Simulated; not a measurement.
# YbCr2Si2, HSE06: a self-consistent calculation at fixed positions

Program: an electronic-structure code (development build), plane waves with its own PAW datasets. The cell is a known structure type with other elements put in, at an estimated volume. It was generated, and needn't be a real material.

## Input

Lengths are in Å, energies in eV and positions fractional. Keys for the starting density, mixing and convergence are left out.

```yaml
crystal:
  lattice:
    - [0.0, 4.00363857, 0.0]
    - [4.00363857, 0.0, 0.0]
    - [2.00181879, 2.00181879, -4.82576196]
  atoms:
    - { symbol: Yb, position: [0.0, 0.0, 0.0], spin: 1.0 }
    - { symbol: Cr, position: [0.75, 0.25, 0.5], spin: -3.0 }
    - { symbol: Cr, position: [0.25, 0.75, 0.5], spin: 3.0 }
    - { symbol: Si, position: [0.375, 0.375, 0.25] }
    - { symbol: Si, position: [0.625, 0.625, 0.75] }
kpoints:
  mp_grid: { grid: [5, 5, 4], shift: [0, 0, 0] }
magnetization:
  spin_polarized: true
scf:
  occupations: { method: cold, width: 0.0919 }
hamiltonian:
  pseudopotentials: { kind: paw }
  xc: hse06
basis:
  ecutwfc: 420
```

## Result

- Free energy: -21820.7323 eV per cell, -4364.1465 eV per atom (its zero depends on the PAW datasets)
- Energy extrapolated to zero smearing: -21820.7313 eV per cell
- Valence electrons: 60
- k-points at the start of the run: 33
- Spin: collinear
- Total spin moment of the cell: about 1.0 μB

Electrons near each atom are the smooth valence density's integral over a sphere (radii in Å: Yb 1.40, Cr 1.40, Si 1.40). The spheres may overlap, only waves up to 11 Å⁻¹ are summed, and the values aren't ionic charges. The spin moments are the program's own, from other spheres that don't overlap.

| Atom | Electrons | Spin moment, μB |
|---|---|---|
| Yb 1 | 21.88 | 0.99 |
| Cr 2 | 13.79 | -2.85 |
| Cr 3 | 13.79 | 2.84 |
| Si 4 | 3.95 | 0.00 |
| Si 5 | 3.95 | 0.00 |

Long-wave Fourier components of the smooth valence density, as its integral over the cell times exp(-iG·r), in electrons:

| h k l | d, Å | Re | Im |
|---|---|---|---|
| 0 0 1 | 4.826 | -3.56 | 0.00 |
| 0 1 1 | 3.698 | 15.6 | 0.00 |
| 1 0 1 | 3.698 | 15.6 | 0.00 |
| 0 1 0 | 3.698 | 15.6 | 0.00 |
| 1 0 0 | 3.698 | 15.6 | 0.00 |
| 1 1 1 | 2.831 | -0.60 | 0.00 |
| 1 -1 0 | 2.831 | -0.60 | 0.00 |
| 0 1 2 | 2.508 | 15.2 | 0.00 |
| 0 1 -1 | 2.508 | 15.2 | 0.00 |
| 1 0 2 | 2.508 | 15.2 | 0.00 |
| 1 0 -1 | 2.508 | 15.2 | 0.00 |
| 1 1 2 | 2.442 | 30.0 | 0.00 |
| 1 1 0 | 2.442 | 30.0 | 0.00 |
| 1 -1 1 | 2.442 | 30.0 | 0.00 |

This state isn't known to be the ground state.
